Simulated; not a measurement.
# F6TiK2, PBE: a self-consistent calculation at fixed positions

Program: an electronic-structure code (development build), plane waves with its own PAW datasets. The cell is a slab in vacuum. It was generated, and needn't be a real material.

## Input

Lengths are in Å, energies in eV and positions fractional. Keys for the starting density, mixing and convergence are left out.

```yaml
crystal:
  lattice:
    - [5.510302, 0.0, 0.0]
    - [-2.626692, -6.736755, 0.0]
    - [0.0, 0.0, 18.7056223]
  atoms:
    - { symbol: F, position: [0.060314, 0.676449, 0.47450601] }
    - { symbol: F, position: [0.939146, 0.918163, 0.5603496] }
    - { symbol: F, position: [0.624519, 0.695914, 0.48242007] }
    - { symbol: F, position: [0.783185, 0.068091, 0.44163577] }
    - { symbol: F, position: [0.241525, 0.072098, 0.43711976] }
    - { symbol: F, position: [0.688844, 0.365126, 0.5258919] }
    - { symbol: Ti, position: [0.7717, 0.632578, 0.55343837] }
    - { symbol: K, position: [0.142518, 0.331964, 0.54166393] }
    - { symbol: K, position: [0.459838, 0.970714, 0.56288024] }
kpoints:
  mp_grid: { grid: [4, 3, 1], shift: [0.5, 0.0, 0.0] }
magnetization:
  spin_polarized: false
scf:
  occupations: { method: fermi_dirac }
hamiltonian:
  pseudopotentials: { kind: paw }
  xc: pbe
basis:
  ecutwfc: 420
```

## Result

- Free energy: -10426.0584 eV per cell, -1158.4509 eV per atom (its zero depends on the PAW datasets)
- Energy extrapolated to zero smearing: -10425.9195 eV per cell
- Valence electrons: 72
- k-points at the start of the run: 6
- Spin: not polarised

Electrons near each atom are the smooth valence density's integral over a sphere (radii in Å: F 0.96, Ti 1.40, K 1.40). The spheres may overlap, only waves up to 11 Å⁻¹ are summed, and the values aren't ionic charges.

| Atom | Electrons |
|---|---|
| F 1 | 6.58 |
| F 2 | 6.68 |
| F 3 | 6.68 |
| F 4 | 6.47 |
| F 5 | 6.46 |
| F 6 | 6.68 |
| Ti 7 | 11.85 |
| K 8 | 7.81 |
| K 9 | 7.82 |

Long-wave Fourier components of the smooth valence density, as its integral over the cell times exp(-iG·r), in electrons:

| h k l | d, Å | Re | Im |
|---|---|---|---|
| 0 0 1 | 18.706 | -67.8 | 5.68 |
| 0 0 2 | 9.353 | 56.3 | -10.0 |
| 0 1 0 | 6.737 | 5.43 | 7.23 |
| 0 1 1 | 6.338 | -6.44 | -9.77 |
| 0 1 -1 | 6.338 | -1.90 | -4.18 |
| 0 0 3 | 6.235 | -40.1 | 12.3 |
| 0 1 2 | 5.466 | 4.36 | 11.5 |
| 0 1 -2 | 5.466 | -3.02 | 1.17 |
| 1 0 0 | 5.134 | 5.71 | 12.7 |
| 1 -1 0 | 5.066 | 8.02 | -8.86 |
| 1 0 1 | 4.951 | -8.44 | -12.6 |
| 1 0 -1 | 4.951 | -2.41 | -11.9 |
| 1 -1 1 | 4.890 | -5.66 | 9.85 |
| 1 -1 -1 | 4.890 | -9.30 | 6.95 |

This state isn't known to be the ground state.
